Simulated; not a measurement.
# Cl6Cs2Cu2, PBE: a self-consistent calculation at fixed positions

Program: an electronic-structure code (development build), plane waves with its own PAW datasets. The cell is a known structure type with other elements put in, then strained and with its atoms displaced. It was generated, and needn't be a real material.

## Input

Lengths are in Å, energies in eV and positions fractional. Keys for the starting density, mixing and convergence are left out.

```yaml
crystal:
  lattice:
    - [0.009805, 6.981395, 0.013698]
    - [6.988959, 0.009805, -0.001336]
    - [3.500383, 3.485336, -5.174472]
  atoms:
    - { symbol: Cl, position: [0.264606, 0.290635, 0.920921] }
    - { symbol: Cl, position: [0.165116, 0.753122, 0.006586] }
    - { symbol: Cl, position: [0.740491, 0.799114, 0.017591] }
    - { symbol: Cl, position: [0.758689, 0.197881, 0.044201] }
    - { symbol: Cs, position: [0.745858, 0.249398, 0.521537] }
    - { symbol: Cs, position: [0.251079, 0.748042, 0.500286] }
    - { symbol: Cu, position: [0.463091, 0.52885, 0.025656] }
    - { symbol: Cu, position: [0.998236, 0.995278, 0.999691] }
    - { symbol: Cl, position: [0.313611, 0.286007, 0.412021] }
    - { symbol: Cl, position: [0.725423, 0.716976, 0.578344] }
kpoints:
  mp_grid: { grid: [3, 3, 4], shift: [0.0, 0.5, 0.0] }
magnetization:
  spin_polarized: false
scf:
  occupations: { method: fermi_dirac, width: 0.0282 }
  lower_state_search: "off"
hamiltonian:
  pseudopotentials: { kind: paw }
  xc: pbe
basis:
  ecutwfc: 420
```

## Result

- Free energy: -31079.2165 eV per cell, -3107.9217 eV per atom (its zero depends on the PAW datasets)
- Energy extrapolated to zero smearing: -31079.2162 eV per cell
- Valence electrons: 98
- k-points at the start of the run: 19
- Spin: not polarised

Electrons near each atom are the smooth valence density's integral over a sphere (radii in Å: Cl 1.28, Cs 1.40, Cu 1.40). The spheres may overlap, only waves up to 11 Å⁻¹ are summed, and the values aren't ionic charges.

| Atom | Electrons |
|---|---|
| Cl 1 | 6.19 |
| Cl 2 | 6.35 |
| Cl 3 | 6.24 |
| Cl 4 | 6.23 |
| Cs 5 | 6.72 |
| Cs 6 | 6.73 |
| Cu 7 | 18.52 |
| Cu 8 | 18.92 |
| Cl 9 | 6.34 |
| Cl 10 | 6.22 |

Long-wave Fourier components of the smooth valence density, as its integral over the cell times exp(-iG·r), in electrons:

| h k l | d, Å | Re | Im |
|---|---|---|---|
| 1 0 0 | 5.800 | -0.57 | -2.55 |
| 0 1 1 | 5.795 | 2.77 | 5.80 |
| 0 1 0 | 5.793 | -0.05 | 3.85 |
| 1 0 1 | 5.779 | 3.81 | 0.13 |
| 0 0 1 | 5.181 | 33.6 | -1.88 |
| 1 1 1 | 4.946 | 32.8 | 1.87 |
| 1 -1 0 | 4.932 | 32.4 | 7.23 |
| 1 1 0 | 3.582 | 31.0 | 8.42 |
| 1 -1 -1 | 3.578 | 29.2 | 8.26 |
| 1 1 2 | 3.573 | 31.7 | -3.97 |
| 1 -1 1 | 3.567 | 31.1 | 7.93 |
| 0 2 1 | 3.494 | 29.3 | -5.44 |
| 2 0 1 | 3.491 | 31.7 | -0.58 |
| 1 0 -1 | 3.100 | 5.49 | -5.27 |

This state isn't known to be the ground state.
